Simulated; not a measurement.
# Li2CaF8Hf, a composed functional +U: a self-consistent calculation at fixed positions

Program: an electronic-structure code (development build), plane waves with its own PAW datasets. The cell is strained, with displaced atoms. It was generated, and needn't be a real material.

## Input

Lengths are in Å, energies in eV and positions fractional. Keys for the starting density, mixing and convergence are left out.

```yaml
crystal:
  lattice:
    - [-0.120978, 5.195936, -0.039189]
    - [4.990082, -0.120978, -0.141339]
    - [2.580212, 2.577866, -5.598552]
  atoms:
    - { symbol: Li, position: [0.511442, 0.523701, 0.001377] }
    - { symbol: Ca, position: [0.992103, 0.02382, 0.995032] }
    - { symbol: F, position: [0.536281, 0.721077, 0.197958] }
    - { symbol: F, position: [0.306002, 0.769432, 0.79723] }
    - { symbol: F, position: [0.259125, 0.079746, 0.217855] }
    - { symbol: F, position: [0.898328, 0.495056, 0.779365] }
    - { symbol: F, position: [0.031293, 0.604712, 0.387293] }
    - { symbol: F, position: [0.414934, 0.367942, 0.605102] }
    - { symbol: F, position: [0.598461, 0.072447, 0.312866] }
    - { symbol: F, position: [0.953073, 0.997945, 0.624506] }
    - { symbol: Hf, position: [0.250283, 0.711779, 0.515636] }
    - { symbol: Li, position: [0.786954, 0.262052, 0.464261] }
kpoints:
  mp_grid: { grid: [4, 4, 3], shift: [0.5, 0.0, 0.0] }
magnetization:
  spin_polarized: false
scf:
  occupations: { method: fermi_dirac }
  lower_state_search: "off"
hamiltonian:
  pseudopotentials: { kind: paw }
  xc: { exchange: rpbe, correlation: vwn5 }
  hubbard:
    projectors: all-electron-ortho-atomic
    sites: [{ species: Hf, l: d, u_eff: 6.05 }]
basis:
  ecutwfc: 420
```

## Result

- Free energy: -24648.7381 eV per cell, -2054.0615 eV per atom (its zero depends on the PAW datasets)
- Energy extrapolated to zero smearing: -24648.7381 eV per cell
- Valence electrons: 98
- k-points at the start of the run: 24
- Spin: not polarised

Electrons near each atom are the smooth valence density's integral over a sphere (radii in Å: Li 1.40, Ca 1.40, F 0.96, Hf 1.40). The spheres may overlap, only waves up to 11 Å⁻¹ are summed, and the values aren't ionic charges.

| Atom | Electrons |
|---|---|
| Li 1 | 2.95 |
| Ca 2 | 8.36 |
| F 3 | 6.84 |
| F 4 | 6.79 |
| F 5 | 6.83 |
| F 6 | 6.91 |
| F 7 | 6.93 |
| F 8 | 6.85 |
| F 9 | 6.83 |
| F 10 | 6.79 |
| Hf 11 | 24.98 |
| Li 12 | 3.66 |

Eigenvalues of the Hubbard occupation matrices (for one spin):

- Hf 11 5d: 0.13 0.16 0.18 0.21 0.21

Long-wave Fourier components of the smooth valence density, as its integral over the cell times exp(-iG·r), in electrons:

| h k l | d, Å | Re | Im |
|---|---|---|---|
| 0 0 1 | 5.501 | -25.1 | 0.23 |
| 1 0 1 | 4.726 | 2.96 | 29.5 |
| 1 0 0 | 4.664 | 3.56 | -24.5 |
| 0 1 1 | 4.634 | 7.83 | -24.3 |
| 0 1 0 | 4.446 | 1.61 | 23.0 |
| 1 -1 0 | 3.683 | -17.9 | 2.66 |
| 1 1 1 | 3.510 | -14.9 | -5.31 |
| 1 -1 -1 | 3.103 | 22.4 | -1.17 |
| 0 1 2 | 3.034 | -6.77 | 4.62 |
| 1 1 2 | 3.029 | 27.9 | 3.57 |
| 1 -1 1 | 3.021 | 23.2 | -0.97 |
| 1 0 2 | 3.019 | 2.83 | -6.65 |
| 1 0 -1 | 2.972 | -3.06 | 5.18 |
| 1 1 0 | 2.894 | 23.0 | 2.46 |

This state isn't known to be the ground state.
